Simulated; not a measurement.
# In2Au, a composed functional: a self-consistent calculation at fixed positions

Program: an electronic-structure code (development build), plane waves with its own PAW datasets. The cell is a crystal's, with a point defect. It was generated, and needn't be a real material.

## Input

Lengths are in Å, energies in eV and positions fractional. Keys for the starting density, mixing and convergence are left out.

```yaml
crystal:
  lattice:
    - [0.048031, 3.215269, 3.40362]
    - [3.276713, 0.057922, 3.393728]
    - [3.245567, 3.174232, 0.089068]
  atoms:
    - { symbol: In, position: [0.953455, 0.99984, 0.098667] }
    - { symbol: In, position: [0.286291, 0.234119, 0.211024] }
    - { symbol: Au, position: [0.714577, 0.792616, 0.768047] }
kpoints:
  mp_grid: { grid: [5, 5, 5], shift: [0.5, 0.0, 0.5] }
magnetization:
  spin_polarized: false
scf:
  occupations: { method: fermi_dirac }
  lower_state_search: "off"
hamiltonian:
  pseudopotentials: { kind: paw }
  xc: { exchange: r2scan, correlation: pbe }
basis:
  ecutwfc: 500
```

## Result

- Free energy: -24383.8935 eV per cell, -8127.9645 eV per atom (its zero depends on the PAW datasets)
- Energy extrapolated to zero smearing: -24383.8735 eV per cell
- Valence electrons: 45
- k-points at the start of the run: 63
- Spin: not polarised

Electrons near each atom are the smooth valence density's integral over a sphere (radii in Å: In 1.40, Au 1.40). The spheres may overlap, only waves up to 11 Å⁻¹ are summed, and the values aren't ionic charges.

| Atom | Electrons |
|---|---|
| In 1 | 11.76 |
| In 2 | 11.54 |
| Au 3 | 17.94 |

Long-wave Fourier components of the smooth valence density, as its integral over the cell times exp(-iG·r), in electrons:

| h k l | d, Å | Re | Im |
|---|---|---|---|
| 1 1 1 | 3.826 | 5.30 | -7.77 |
| 1 0 0 | 3.753 | 3.47 | 7.40 |
| 0 1 0 | 3.736 | 13.4 | 4.46 |
| 0 0 1 | 3.692 | 10.8 | -0.10 |
| 1 1 0 | 3.352 | -13.1 | 4.06 |
| 0 1 1 | 3.236 | -12.6 | -2.75 |
| 1 0 1 | 3.165 | -12.6 | -4.05 |
| 1 2 1 | 2.357 | 19.5 | -4.36 |
| 2 1 1 | 2.337 | 20.4 | -0.27 |
| 1 0 -1 | 2.301 | 16.8 | 4.76 |
| 1 1 2 | 2.268 | 16.8 | -4.83 |
| 0 1 -1 | 2.267 | 18.7 | 1.11 |
| 1 -1 0 | 2.257 | 18.1 | 3.82 |
| 2 2 1 | 2.036 | 6.24 | 2.15 |

This state isn't known to be the ground state.
